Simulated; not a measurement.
# BaSnAg2S4, PBE: a self-consistent calculation at fixed positions

Program: an electronic-structure code (development build), plane waves with its own PAW datasets. The cell is strained, with displaced atoms. It was generated, and needn't be a real material.

## Input

Lengths are in Å, energies in eV and positions fractional. Keys for the starting density, mixing and convergence are left out.

```yaml
crystal:
  lattice:
    - [-3.559347, 4.062561, 3.426269]
    - [3.57605, -4.027957, 3.402657]
    - [3.536728, 4.008097, -3.385288]
  atoms:
    - { symbol: Ba, position: [0.004639, 0.011245, 0.993026] }
    - { symbol: Sn, position: [0.491975, 0.002909, 0.497018] }
    - { symbol: Ag, position: [0.203219, 0.498159, 0.692138] }
    - { symbol: Ag, position: [0.797011, 0.505466, 0.302639] }
    - { symbol: S, position: [0.545216, 0.414708, 0.539704] }
    - { symbol: S, position: [0.88277, 0.033635, 0.478739] }
    - { symbol: S, position: [0.46905, 0.994324, 0.877207] }
    - { symbol: S, position: [0.144832, 0.622697, 0.139733] }
kpoints:
  mp_grid: { grid: [4, 4, 4], shift: [0.0, 0.5, 0.5] }
magnetization:
  spin_polarized: false
scf:
  occupations: { method: fermi_dirac }
  lower_state_search: "off"
hamiltonian:
  pseudopotentials: { kind: paw }
  xc: pbe
basis:
  ecutwfc: 420
```

## Result

- Free energy: -30769.0893 eV per cell, -3846.1362 eV per atom (its zero depends on the PAW datasets)
- Energy extrapolated to zero smearing: -30769.0886 eV per cell
- Valence electrons: 86
- k-points at the start of the run: 32
- Spin: not polarised

Electrons near each atom are the smooth valence density's integral over a sphere (radii in Å: Ba 1.40, Sn 1.40, Ag 1.40, S 1.32). The spheres may overlap, only waves up to 11 Å⁻¹ are summed, and the values aren't ionic charges.

| Atom | Electrons |
|---|---|
| Ba 1 | 7.33 |
| Sn 2 | 12.43 |
| Ag 3 | 18.11 |
| Ag 4 | 18.01 |
| S 5 | 5.39 |
| S 6 | 5.40 |
| S 7 | 5.35 |
| S 8 | 5.41 |

Long-wave Fourier components of the smooth valence density, as the integral over the cell of the density times exp(-iG·r), in electrons:

| h k l | d, Å | Re | Im |
|---|---|---|---|
| 1 -1 0 | 5.351 | -16.8 | -0.31 |
| 0 0 1 | 5.321 | -18.7 | 0.10 |
| 1 0 0 | 5.239 | 2.24 | -0.89 |
| 0 1 -1 | 5.187 | 3.55 | 0.61 |
| 0 1 0 | 4.938 | -13.2 | -0.22 |
| 1 0 -1 | 4.914 | -13.4 | 0.04 |
| 1 -1 1 | 4.035 | -17.2 | 0.81 |
| 1 -1 -1 | 3.556 | 31.2 | -0.68 |
| 1 1 -1 | 3.414 | 29.8 | -0.07 |
| 2 -1 0 | 3.136 | 33.6 | 10.1 |
| 1 0 1 | 3.130 | 31.2 | -7.79 |
| 1 -2 1 | 3.119 | 33.4 | -6.20 |
| 0 1 -2 | 3.101 | 31.8 | -10.8 |
| 1 -2 0 | 2.943 | 1.49 | 5.95 |

This state isn't known to be the ground state.
